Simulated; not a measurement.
# GdCu4Ga8, a composed functional: a self-consistent calculation at fixed positions

Program: an electronic-structure code (development build), plane waves with its own PAW datasets. The cell is a known structure type with other elements put in, then strained and with its atoms displaced. It was generated, and needn't be a real material.

## Input

Lengths are in Å, energies in eV and positions fractional. Keys for the starting density, mixing and convergence are left out.

```yaml
crystal:
  lattice:
    - [-0.006025, -0.006858, 5.071059]
    - [4.260553, -4.240576, 2.536229]
    - [4.295123, 4.269121, -2.546342]
  atoms:
    - { symbol: Gd, position: [0.033836, 0.009533, 0.984945] }
    - { symbol: Cu, position: [0.435934, 0.029685, 0.501488] }
    - { symbol: Cu, position: [0.491709, 0.504305, 0.980221] }
    - { symbol: Cu, position: [0.955933, 0.008576, 0.525577] }
    - { symbol: Cu, position: [0.976831, 0.492192, 0.972029] }
    - { symbol: Ga, position: [0.980954, 0.338503, 0.350533] }
    - { symbol: Ga, position: [0.295416, 0.671441, 0.347371] }
    - { symbol: Ga, position: [0.009623, 0.626865, 0.660069] }
    - { symbol: Ga, position: [0.673687, 0.348747, 0.687429] }
    - { symbol: Ga, position: [0.482366, 0.739194, 0.773738] }
    - { symbol: Ga, position: [0.334245, 0.190063, 0.812515] }
    - { symbol: Ga, position: [0.451531, 0.21397, 0.213476] }
    - { symbol: Ga, position: [0.710754, 0.734227, 0.206622] }
kpoints:
  mp_grid: { grid: [4, 3, 3], shift: [0.5, 0.0, 0.5] }
magnetization:
  spin_polarized: false
scf:
  occupations: { method: fermi_dirac, width: 0.0268 }
  lower_state_search: standard
hamiltonian:
  pseudopotentials: { kind: paw }
  xc: { exchange: r2scan, correlation: pbesol }
basis:
  ecutwfc: 500
```

## Result

- Free energy: -66256.5450 eV per cell, -5096.6573 eV per atom (its zero depends on the PAW datasets)
- Energy extrapolated to zero smearing: -66256.5414 eV per cell
- Valence electrons: 198
- k-points at the start of the run: 18
- Spin: not polarised

Electrons near each atom are the smooth valence density's integral over a sphere (radii in Å: Gd 1.40, Cu 1.40, Ga 1.40). The spheres may overlap, only waves up to 11 Å⁻¹ are summed, and the values aren't ionic charges.

| Atom | Electrons |
|---|---|
| Gd 1 | 16.08 |
| Cu 2 | 18.92 |
| Cu 3 | 19.29 |
| Cu 4 | 18.88 |
| Cu 5 | 19.16 |
| Ga 6 | 12.28 |
| Ga 7 | 12.13 |
| Ga 8 | 12.30 |
| Ga 9 | 12.50 |
| Ga 10 | 12.67 |
| Ga 11 | 12.47 |
| Ga 12 | 12.32 |
| Ga 13 | 12.38 |

Long-wave Fourier components of the smooth valence density, as its integral over the cell times exp(-iG·r), in electrons:

| h k l | d, Å | Re | Im |
|---|---|---|---|
| 0 0 1 | 6.051 | 2.83 | 11.1 |
| 0 1 0 | 6.011 | -6.56 | -5.32 |
| 1 0 -1 | 4.367 | -2.89 | 1.07 |
| 1 1 -1 | 4.360 | -0.94 | -14.6 |
| 1 1 0 | 4.358 | -1.30 | -10.6 |
| 1 0 0 | 4.350 | -1.73 | -6.72 |
| 0 1 1 | 4.278 | -36.5 | -2.37 |
| 0 1 -1 | 4.251 | -38.6 | 2.86 |
| 1 0 -2 | 3.062 | 5.68 | -3.62 |
| 1 1 -2 | 3.055 | 3.16 | -2.94 |
| 1 1 1 | 3.052 | 3.79 | 2.98 |
| 1 -1 -1 | 3.048 | 12.9 | -1.22 |
| 1 2 0 | 3.045 | 8.86 | 10.3 |
| 1 0 1 | 3.045 | -3.13 | 0.85 |

This state isn't known to be the ground state.
